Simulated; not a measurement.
# NaErO2, r2SCAN with spin-orbit coupling: a self-consistent calculation at fixed positions

Program: an electronic-structure code (development build), plane waves with its own PAW datasets. The cell matches entry 1533716 of the Crystallography Open Database, at 0.989 times its volume per atom.

## Input

Lengths are in Å, energies in eV and positions fractional. Keys for the starting density, mixing and convergence are left out.

```yaml
crystal:
  lattice:
    - [1.686127, -2.920455, 0.0]
    - [-1.686127, 0.973482, 5.511976]
    - [-1.686127, -2.920455, 0.0]
  atoms:
    - { symbol: Na, position: [0.0, 0.5, 0.5] }
    - { symbol: Er, position: [0.0, 0.0, 0.0], spin: 3, spin_axis: [0.5, -0.86603, 0.0] }
    - { symbol: O, position: [0.528, 0.792, 0.736] }
    - { symbol: O, position: [0.472, 0.208, 0.264] }
kpoints:
  mp_grid: { grid: [6, 3, 6], shift: [0.5, 0.0, 0.0] }
magnetization:
  noncollinear: true
  spin_orbit: true
scf:
  occupations: { method: fermi_dirac, width: 0.0789 }
hamiltonian:
  pseudopotentials: { kind: paw_fr }
  xc: r2scan
basis:
  ecutwfc: 500
```

## Result

- Free energy: -14710.1768 eV per cell, -3677.5442 eV per atom (its zero depends on the PAW datasets)
- Energy extrapolated to zero smearing: -14710.1768 eV per cell
- Valence electrons: 43
- k-points at the start of the run: 54
- Spin: spinor wavefunctions
- Total spin moment of the cell: about (1.5, -2.6, 0.0) μB

Electrons near each atom are the smooth valence density's integral over a sphere (radii in Å: Na 1.40, Er 1.40, O 0.95). The spheres may overlap, only waves up to 11 Å⁻¹ are summed, and the values aren't ionic charges. The spin moments are the program's own, under a smooth weight round each atom that overlaps its neighbours', so an atom can show some of a neighbour's spin and they needn't add up to the total.

| Atom | Electrons | Spin moment (x, y, z), μB |
|---|---|---|
| Na 1 | 8.34 | 0.00, 0.00, 0.00 |
| Er 2 | 20.10 | 1.42, -2.46, 0.00 |
| O 3 | 5.73 | 0.04, -0.07, 0.00 |
| O 4 | 5.73 | 0.04, -0.07, 0.00 |

Long-wave Fourier components of the smooth valence density, as the integral over the cell of the density times exp(-iG·r), in electrons:

| h k l | d, Å | Re | Im |
|---|---|---|---|
| 0 1 0 | 5.512 | 13.8 | 0.00 |
| 0 0 1 | 2.876 | 6.65 | 0.00 |
| 1 -1 0 | 2.876 | 6.65 | 0.00 |
| 1 0 1 | 2.876 | 6.65 | 0.00 |
| 0 2 0 | 2.756 | 12.6 | 0.00 |
| 0 1 1 | 2.754 | 11.5 | 0.00 |
| 1 0 0 | 2.754 | 11.5 | 0.00 |
| 1 -1 1 | 2.754 | 11.5 | 0.00 |
| 0 1 -1 | 2.385 | 25.3 | 0.00 |
| 1 -2 0 | 2.385 | 25.3 | 0.00 |
| 1 1 1 | 2.385 | 25.3 | 0.00 |
| 0 2 1 | 2.189 | 2.58 | 0.00 |
| 1 1 0 | 2.189 | 2.57 | 0.00 |
| 1 -2 1 | 2.189 | 2.57 | 0.00 |

This state isn't known to be the ground state. An open f shell has many self-consistent states, and a run often ends in a higher one.
